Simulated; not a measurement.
# DyCl2, PBE +U with spin-orbit coupling: a self-consistent calculation at fixed positions

Program: an electronic-structure code (development build), plane waves with its own PAW datasets. The cell is a known structure type with other elements put in, at an estimated volume. It was generated, and needn't be a real material.

## Input

Lengths are in Å, energies in eV and positions fractional. Keys for the starting density, mixing and convergence are left out.

```yaml
crystal:
  lattice:
    - [0.0, 3.33867653, 3.33867653]
    - [3.33867653, 0.0, 3.33867653]
    - [3.33867653, 3.33867653, 0.0]
  atoms:
    - { symbol: Dy, position: [0.0, 0.0, 0.0] }
    - { symbol: Cl, position: [0.25, 0.25, 0.25] }
    - { symbol: Cl, position: [0.75, 0.75, 0.75] }
kpoints:
  mp_grid: { grid: [5, 5, 5], shift: [0.0, 0.0, 0.0] }
magnetization:
  noncollinear: true
  spin_orbit: true
scf:
  occupations: { method: fermi_dirac, width: 0.0186 }
hamiltonian:
  pseudopotentials: { kind: paw_fr }
  xc: pbe
  hubbard:
    projectors: all-electron-ortho-atomic
    sites: [{ species: Dy, l: f, u_eff: 4.9 }]
basis:
  ecutwfc: 420
```

## Result

- Free energy: -12779.8329 eV per cell, -4259.9443 eV per atom (its zero depends on the PAW datasets)
- Energy extrapolated to zero smearing: -12779.8329 eV per cell
- Valence electrons: 34
- k-points at the start of the run: 10
- Spin: spinor wavefunctions, with every site's spin moment under 0.01 μB

Electrons near each atom are the smooth valence density's integral over a sphere (radii in Å: Dy 1.40, Cl 1.28). The spheres may overlap, only waves up to 11 Å⁻¹ are summed, and the values aren't ionic charges.

| Atom | Electrons |
|---|---|
| Dy 1 | 17.91 |
| Cl 2 | 6.30 |
| Cl 3 | 6.30 |

Eigenvalues of the Hubbard occupation matrices (spin and orbital together):

- Dy 1 4f: 0.00 0.00 0.00 0.00 0.99 0.99 0.99 0.99 1.00 1.00 1.00 1.00 1.00 1.00

Long-wave Fourier components of the smooth valence density, as the integral over the cell of the density times exp(-iG·r), in electrons:

| h k l | d, Å | Re | Im |
|---|---|---|---|
| 0 1 0 | 3.855 | 14.8 | 0.00 |
| 1 0 0 | 3.855 | 14.8 | 0.00 |
| 1 1 1 | 3.855 | 14.8 | 0.00 |
| 0 0 1 | 3.855 | 14.8 | 0.00 |
| 1 1 0 | 3.339 | 5.55 | 0.00 |
| 0 1 1 | 3.339 | 5.55 | 0.00 |
| 1 0 1 | 3.339 | 5.55 | 0.00 |
| 1 -1 0 | 2.361 | 15.1 | 0.00 |
| 0 1 -1 | 2.361 | 15.1 | 0.00 |
| 1 0 -1 | 2.361 | 15.1 | 0.00 |
| 1 2 1 | 2.361 | 15.1 | 0.00 |
| 2 1 1 | 2.361 | 15.1 | 0.00 |
| 1 1 2 | 2.361 | 15.1 | 0.00 |
| 0 2 1 | 2.013 | 8.90 | 0.00 |

A later search on this cell and these settings reached a lower state, so the state above isn't the ground state. An open f shell has many self-consistent states, and a run often ends in a higher one.
